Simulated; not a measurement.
# O3TiLaMn3ZnN, PBEsol: a self-consistent calculation at fixed positions

Program: an electronic-structure code (development build), plane waves with its own PAW datasets. The cell is a stack of two films. It was generated, and needn't be a real material.

## Input

Lengths are in Å, energies in eV and positions fractional. Keys for the starting density, mixing and convergence are left out.

```yaml
crystal:
  lattice:
    - [3.936401, -0.015748, -0.005627]
    - [0.015748, -3.936771, -0.03814]
    - [-0.012202, 0.082706, 8.412001]
  atoms:
    - { symbol: O, position: [0.676217, 0.446067, 0.120181] }
    - { symbol: O, position: [0.70571, 0.927716, 0.343411] }
    - { symbol: O, position: [0.243127, 0.468885, 0.346922] }
    - { symbol: Ti, position: [0.744261, 0.416686, 0.338962] }
    - { symbol: La, position: [0.203587, 0.964716, 0.11931] }
    - { symbol: Mn, position: [0.396686, 0.639471, 0.620554] }
    - { symbol: Mn, position: [0.996759, 0.613856, 0.816045] }
    - { symbol: Mn, position: [0.898333, 0.195082, 0.64061] }
    - { symbol: Zn, position: [0.433572, 0.125665, 0.833608] }
    - { symbol: "N", position: [0.9212, 0.613688, 0.593209] }
kpoints:
  mp_grid: { grid: [5, 5, 2], shift: [0.5, 0.5, 0.0] }
magnetization:
  spin_polarized: false
scf:
  occupations: { method: gaussian, width: 0.0479 }
hamiltonian:
  pseudopotentials: { kind: paw }
  xc: pbesol
total_charge: 1
basis:
  ecutwfc: 420
```

## Result

- Free energy: -25598.6061 eV per cell, -2559.8606 eV per atom (its zero depends on the PAW datasets)
- Energy extrapolated to zero smearing: -25598.6013 eV per cell
- Valence electrons: 102
- k-points at the start of the run: 26
- Spin: not polarised

Electrons near each atom are the smooth valence density's integral over a sphere (radii in Å: O 0.95, Ti 1.40, La 1.40, Mn 1.40, Zn 1.40, N 1.02). The spheres may overlap, only waves up to 11 Å⁻¹ are summed, and the values aren't ionic charges.

| Atom | Electrons |
|---|---|
| O 1 | 5.59 |
| O 2 | 5.62 |
| O 3 | 5.63 |
| Ti 4 | 11.88 |
| La 5 | 8.12 |
| Mn 6 | 14.85 |
| Mn 7 | 14.88 |
| Mn 8 | 15.27 |
| Zn 9 | 11.44 |
| N 10 | 5.12 |

Long-wave Fourier components of the smooth valence density, as its integral over the cell times exp(-iG·r), in electrons:

| h k l | d, Å | Re | Im |
|---|---|---|---|
| 0 0 1 | 8.411 | -13.1 | 16.8 |
| 0 0 2 | 4.205 | -20.4 | -4.02 |
| 1 0 0 | 3.936 | 4.55 | 5.41 |
| 0 1 0 | 3.936 | -15.8 | -2.05 |
| 0 1 -1 | 3.592 | 12.4 | -0.70 |
| 1 0 -1 | 3.569 | -9.34 | -14.6 |
| 1 0 1 | 3.561 | 6.64 | 0.42 |
| 0 1 1 | 3.539 | 6.29 | -0.63 |
| 0 1 -2 | 2.902 | 0.98 | 3.02 |
| 1 0 -2 | 2.878 | -1.96 | -0.76 |
| 1 0 2 | 2.870 | -5.20 | -4.41 |
| 0 1 2 | 2.846 | 4.95 | 2.17 |
| 0 0 3 | 2.804 | 8.44 | 3.46 |
| 1 1 0 | 2.795 | 4.27 | -2.27 |

This state isn't known to be the ground state.
